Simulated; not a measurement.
# S2Mg2Ca2Ni2N2, a composed functional: a self-consistent calculation at fixed positions

Program: an electronic-structure code (development build), plane waves with its own PAW datasets. The cell is a stack of two films. It was generated, and needn't be a real material.

## Input

Lengths are in Å, energies in eV and positions fractional. Keys for the starting density, mixing and convergence are left out.

```yaml
crystal:
  lattice:
    - [3.762707, 0.116564, -0.009082]
    - [0.116564, 3.737754, -0.123405]
    - [-0.033104, -0.449823, 12.899945]
  atoms:
    - { symbol: S, position: [0.839425, 0.419175, 0.097635], spin: 0.0 }
    - { symbol: S, position: [0.347876, 0.93397, 0.303265], spin: 0.0 }
    - { symbol: Mg, position: [0.34148, 0.92437, 0.100973], spin: 0.0 }
    - { symbol: Mg, position: [0.850201, 0.431053, 0.297797], spin: 0.0 }
    - { symbol: Ca, position: [0.551124, 0.949009, 0.762447], spin: 0.0 }
    - { symbol: Ca, position: [0.548167, 0.938265, 0.510185], spin: 0.0 }
    - { symbol: Ni, position: [0.049129, 0.440073, 0.635824], spin: 2.0 }
    - { symbol: Ni, position: [0.018925, 0.462993, 0.900885], spin: 2.0 }
    - { symbol: "N", position: [0.532391, 0.447967, 0.641375], spin: 0.0 }
    - { symbol: "N", position: [0.052822, 0.945081, 0.899737], spin: 0.0 }
kpoints:
  mp_grid: { grid: [5, 5, 2], shift: [0.5, 0.5, 0.0] }
magnetization:
  spin_polarized: true
scf:
  occupations: { method: fermi_dirac, width: 0.0718 }
hamiltonian:
  pseudopotentials: { kind: paw }
  xc: { exchange: r2scan, correlation: pbesol }
basis:
  ecutwfc: 500
```

## Result

- Free energy: -21803.5284 eV per cell, -2180.3528 eV per atom (its zero depends on the PAW datasets)
- Energy extrapolated to zero smearing: -21803.4997 eV per cell
- Valence electrons: 98
- k-points at the start of the run: 26
- Spin: collinear
- Total spin moment of the cell: about 2.0 μB

Electrons near each atom are the smooth valence density's integral over a sphere (radii in Å: S 1.32, Mg 1.40, Ca 1.40, Ni 1.38, N 1.02). The spheres may overlap, only waves up to 11 Å⁻¹ are summed, and the values aren't ionic charges. The spin moments are the program's own, from other spheres that don't overlap.

| Atom | Electrons | Spin moment, μB |
|---|---|---|
| S 1 | 5.46 | 0.04 |
| S 2 | 5.48 | -0.03 |
| Mg 3 | 8.78 | 0.00 |
| Mg 4 | 8.87 | -0.03 |
| Ca 5 | 8.54 | 0.00 |
| Ca 6 | 8.49 | -0.04 |
| Ni 7 | 17.98 | 0.56 |
| Ni 8 | 17.84 | 1.11 |
| N 9 | 4.91 | 0.16 |
| N 10 | 4.79 | 0.43 |

Long-wave Fourier components of the smooth valence density, as its integral over the cell times exp(-iG·r), in electrons:

| h k l | d, Å | Re | Im |
|---|---|---|---|
| 0 0 1 | 12.878 | 2.63 | 16.8 |
| 0 0 2 | 6.439 | -3.45 | -5.83 |
| 0 0 3 | 4.293 | 8.16 | 19.5 |
| 1 0 0 | 3.757 | 16.4 | -2.82 |
| 0 1 0 | 3.726 | -16.0 | -4.28 |
| 0 1 -1 | 3.646 | -2.19 | 13.8 |
| 1 0 -1 | 3.609 | 7.76 | -16.0 |
| 1 0 1 | 3.605 | 14.7 | 5.41 |
| 0 1 1 | 3.516 | 4.69 | -9.03 |
| 0 1 -2 | 3.324 | 5.08 | 1.17 |
| 1 0 -2 | 3.248 | 7.56 | -14.5 |
| 1 0 2 | 3.243 | -4.35 | 5.68 |
| 0 0 4 | 3.220 | -24.7 | -3.32 |
| 0 1 2 | 3.134 | 1.78 | 3.75 |

This state isn't known to be the ground state.
